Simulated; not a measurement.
# InLi2Au, r2SCAN: a self-consistent calculation at fixed positions

Program: an electronic-structure code (development build), plane waves with its own PAW datasets. The cell is a known structure type with other elements put in, at an estimated volume. It was generated, and needn't be a real material.

## Input

Lengths are in Å, energies in eV and positions fractional. Keys for the starting density, mixing and convergence are left out.

```yaml
crystal:
  lattice:
    - [0.0, 3.210792, 3.210792]
    - [3.210792, 0.0, 3.210792]
    - [3.210792, 3.210792, 0.0]
  atoms:
    - { symbol: In, position: [0.0, 0.0, 0.0] }
    - { symbol: Li, position: [0.25, 0.25, 0.25] }
    - { symbol: Li, position: [0.5, 0.5, 0.5] }
    - { symbol: Au, position: [0.75, 0.75, 0.75] }
kpoints:
  mp_grid: { grid: [5, 5, 5], shift: [0.0, 0.0, 0.0] }
magnetization:
  spin_polarized: false
scf:
  occupations: { method: fermi_dirac }
  lower_state_search: "off"
hamiltonian:
  pseudopotentials: { kind: paw }
  xc: r2scan
basis:
  ecutwfc: 500
```

## Result

- Free energy: -19187.6501 eV per cell, -4796.9125 eV per atom (its zero depends on the PAW datasets)
- Energy extrapolated to zero smearing: -19187.6219 eV per cell
- Valence electrons: 38
- k-points at the start of the run: 10
- Spin: not polarised

Electrons near each atom are the smooth valence density's integral over a sphere (radii in Å: In 1.40, Li 1.40, Au 1.40). The spheres may overlap, only waves up to 11 Å⁻¹ are summed, and the values aren't ionic charges.

| Atom | Electrons |
|---|---|
| In 1 | 11.59 |
| Li 2 | 2.74 |
| Li 3 | 2.77 |
| Au 4 | 17.95 |

Long-wave Fourier components of the smooth valence density, as its integral over the cell times exp(-iG·r), in electrons:

| h k l | d, Å | Re | Im |
|---|---|---|---|
| 0 0 1 | 3.708 | 6.81 | 11.7 |
| 0 1 0 | 3.708 | 6.81 | 11.7 |
| 1 0 0 | 3.708 | 6.81 | 11.7 |
| 1 1 1 | 3.708 | 6.81 | -11.7 |
| 0 1 1 | 3.211 | -4.39 | 0.00 |
| 1 0 1 | 3.211 | -4.39 | 0.00 |
| 1 1 0 | 3.211 | -4.39 | 0.00 |
| 0 1 -1 | 2.270 | 17.3 | 0.00 |
| 1 0 -1 | 2.270 | 17.3 | 0.00 |
| 1 1 2 | 2.270 | 17.3 | 0.00 |
| 1 2 1 | 2.270 | 17.3 | 0.00 |
| 1 -1 0 | 2.270 | 17.3 | 0.00 |
| 2 1 1 | 2.270 | 17.3 | 0.00 |
| 0 1 2 | 1.936 | 3.05 | -5.15 |

This state isn't known to be the ground state.
